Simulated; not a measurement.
# Se2HoRb, r2SCAN: a self-consistent calculation at fixed positions

Program: an electronic-structure code (development build), plane waves with its own PAW datasets. The cell is strained, with displaced atoms. It was generated, and needn't be a real material.

## Input

Lengths are in Å, energies in eV and positions fractional. Keys for the starting density, mixing and convergence are left out.

```yaml
crystal:
  lattice:
    - [2.087871, 3.599797, -0.024491]
    - [-2.050241, 3.578071, -0.071783]
    - [-1.973734, 1.08078, 8.347708]
  atoms:
    - { symbol: Se, position: [0.241293, 0.425988, 0.67625] }
    - { symbol: Se, position: [0.813047, 0.414547, 0.299915] }
    - { symbol: Ho, position: [0.560088, 0.963868, 0.492456], spin: 4.0 }
    - { symbol: Rb, position: [0.023852, 0.955471, 0.032214] }
kpoints:
  mp_grid: { grid: [5, 5, 2], shift: [0.0, 0.0, 0.5] }
magnetization:
  spin_polarized: true
scf:
  occupations: { method: fermi_dirac, width: 0.083 }
hamiltonian:
  pseudopotentials: { kind: paw }
  xc: r2scan
basis:
  ecutwfc: 500
```

## Result

- Free energy: -25573.6831 eV per cell, -6393.4208 eV per atom (its zero depends on the PAW datasets)
- Energy extrapolated to zero smearing: -25573.6830 eV per cell
- Valence electrons: 62
- k-points at the start of the run: 25
- Spin: collinear
- Total spin moment of the cell: about 4.0 μB

Electrons near each atom are the smooth valence density's integral over a sphere (radii in Å: Se 1.40, Ho 1.40, Rb 1.40). The spheres may overlap, only waves up to 11 Å⁻¹ are summed, and the values aren't ionic charges. The spin moments are the program's own, from other spheres that don't overlap.

| Atom | Electrons | Spin moment, μB |
|---|---|---|
| Se 1 | 15.18 | 0.01 |
| Se 2 | 15.18 | 0.01 |
| Ho 3 | 18.76 | 3.92 |
| Rb 4 | 7.47 | 0.00 |

Long-wave Fourier components of the smooth valence density, as the integral over the cell of the density times exp(-iG·r), in electrons:

| h k l | d, Å | Re | Im |
|---|---|---|---|
| 0 0 1 | 8.384 | -23.2 | -3.36 |
| 0 0 2 | 4.192 | 2.72 | -3.54 |
| 1 0 0 | 3.568 | -3.43 | 3.82 |
| 1 1 0 | 3.565 | -14.0 | 1.40 |
| 0 1 1 | 3.516 | -2.19 | 0.98 |
| 0 1 0 | 3.461 | -2.00 | -6.85 |
| 1 0 -1 | 3.456 | -4.66 | -0.03 |
| 1 1 1 | 3.427 | 1.05 | -9.73 |
| 1 1 -1 | 3.152 | 39.3 | 4.31 |
| 1 0 1 | 3.134 | 35.6 | -7.73 |
| 0 1 2 | 3.061 | 30.1 | 13.7 |
| 0 1 -1 | 2.955 | -1.28 | 3.23 |
| 1 0 -2 | 2.920 | 2.90 | 3.43 |
| 1 1 2 | 2.886 | 6.31 | 7.82 |

This state isn't known to be the ground state. An open f shell has many self-consistent states, and a run often ends in a higher one.
